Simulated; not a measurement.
# Cs4F8O2Te2, a composed functional: a self-consistent calculation at fixed positions

Program: an electronic-structure code (development build), plane waves with its own PAW datasets. The cell is a slab in vacuum. It was generated, and needn't be a real material.

## Input

Lengths are in Å, energies in eV and positions fractional. Keys for the starting density, mixing and convergence are left out.

```yaml
crystal:
  lattice:
    - [8.221909, 0.0, 0.0]
    - [0.56939, 7.272831, 0.0]
    - [0.0, 0.0, 13.750336]
  atoms:
    - { symbol: Cs, position: [0.0585, 0.717767, 0.249314] }
    - { symbol: Cs, position: [0.280219, 0.234368, 0.193962] }
    - { symbol: F, position: [0.257788, 0.951754, 0.04056] }
    - { symbol: F, position: [0.112654, 0.454705, 0.398236] }
    - { symbol: F, position: [0.910322, 0.061488, 0.149823] }
    - { symbol: F, position: [0.462235, 0.549201, 0.30377] }
    - { symbol: F, position: [0.096383, 0.041295, 0.392744] }
    - { symbol: F, position: [0.281748, 0.571066, 0.06672] }
    - { symbol: F, position: [0.4435, 0.940315, 0.303065] }
    - { symbol: F, position: [0.889846, 0.447079, 0.141554] }
    - { symbol: Cs, position: [0.605375, 0.751153, 0.105264] }
    - { symbol: Cs, position: [0.779805, 0.247957, 0.338519] }
    - { symbol: O, position: [0.729236, 0.746292, 0.348476] }
    - { symbol: O, position: [0.637232, 0.250481, 0.108661] }
    - { symbol: Te, position: [0.547222, 0.745581, 0.398051] }
    - { symbol: Te, position: [0.853915, 0.244184, 0.052947] }
kpoints:
  mp_grid: { grid: [3, 3, 1], shift: [0.5, 0.5, 0.0] }
magnetization:
  spin_polarized: false
scf:
  occupations: { method: gaussian, width: 0.0257 }
  lower_state_search: "off"
hamiltonian:
  pseudopotentials: { kind: paw }
  xc: { exchange: rpw86, correlation: pbe }
basis:
  ecutwfc: 420
```

## Result

- Free energy: -44633.2414 eV per cell, -2789.5776 eV per atom (its zero depends on the PAW datasets)
- Energy extrapolated to zero smearing: -44633.2389 eV per cell
- Valence electrons: 136
- k-points at the start of the run: 5
- Spin: not polarised

Electrons near each atom are the smooth valence density's integral over a sphere (radii in Å: Cs 1.40, F 0.96, O 0.95, Te 1.40). The spheres may overlap, only waves up to 11 Å⁻¹ are summed, and the values aren't ionic charges.

| Atom | Electrons |
|---|---|
| Cs 1 | 6.67 |
| Cs 2 | 6.66 |
| F 3 | 6.56 |
| F 4 | 6.58 |
| F 5 | 6.71 |
| F 6 | 6.63 |
| F 7 | 6.58 |
| F 8 | 6.58 |
| F 9 | 6.65 |
| F 10 | 6.70 |
| Cs 11 | 6.65 |
| Cs 12 | 6.65 |
| O 13 | 5.85 |
| O 14 | 5.53 |
| Te 15 | 14.80 |
| Te 16 | 14.30 |

Long-wave Fourier components of the smooth valence density, as its integral over the cell times exp(-iG·r), in electrons:

| h k l | d, Å | Re | Im |
|---|---|---|---|
| 0 0 1 | 13.750 | 14.5 | -88.7 |
| 1 0 0 | 8.197 | -0.92 | 8.50 |
| 0 1 0 | 7.273 | -0.52 | 0.97 |
| 1 0 1 | 7.041 | 16.5 | 6.97 |
| 1 0 -1 | 7.041 | 4.87 | 1.87 |
| 0 0 2 | 6.875 | 0.60 | -0.32 |
| 0 1 1 | 6.429 | 4.97 | -19.8 |
| 0 1 -1 | 6.429 | -1.81 | -22.9 |
| 1 1 0 | 5.664 | 11.7 | -29.1 |
| 1 0 2 | 5.268 | 10.1 | -12.3 |
| 1 0 -2 | 5.268 | -1.32 | 14.8 |
| 1 -1 0 | 5.241 | -8.59 | 26.0 |
| 1 1 1 | 5.237 | 4.63 | -0.41 |
| 1 1 -1 | 5.237 | 33.1 | 5.35 |

This state isn't known to be the ground state.
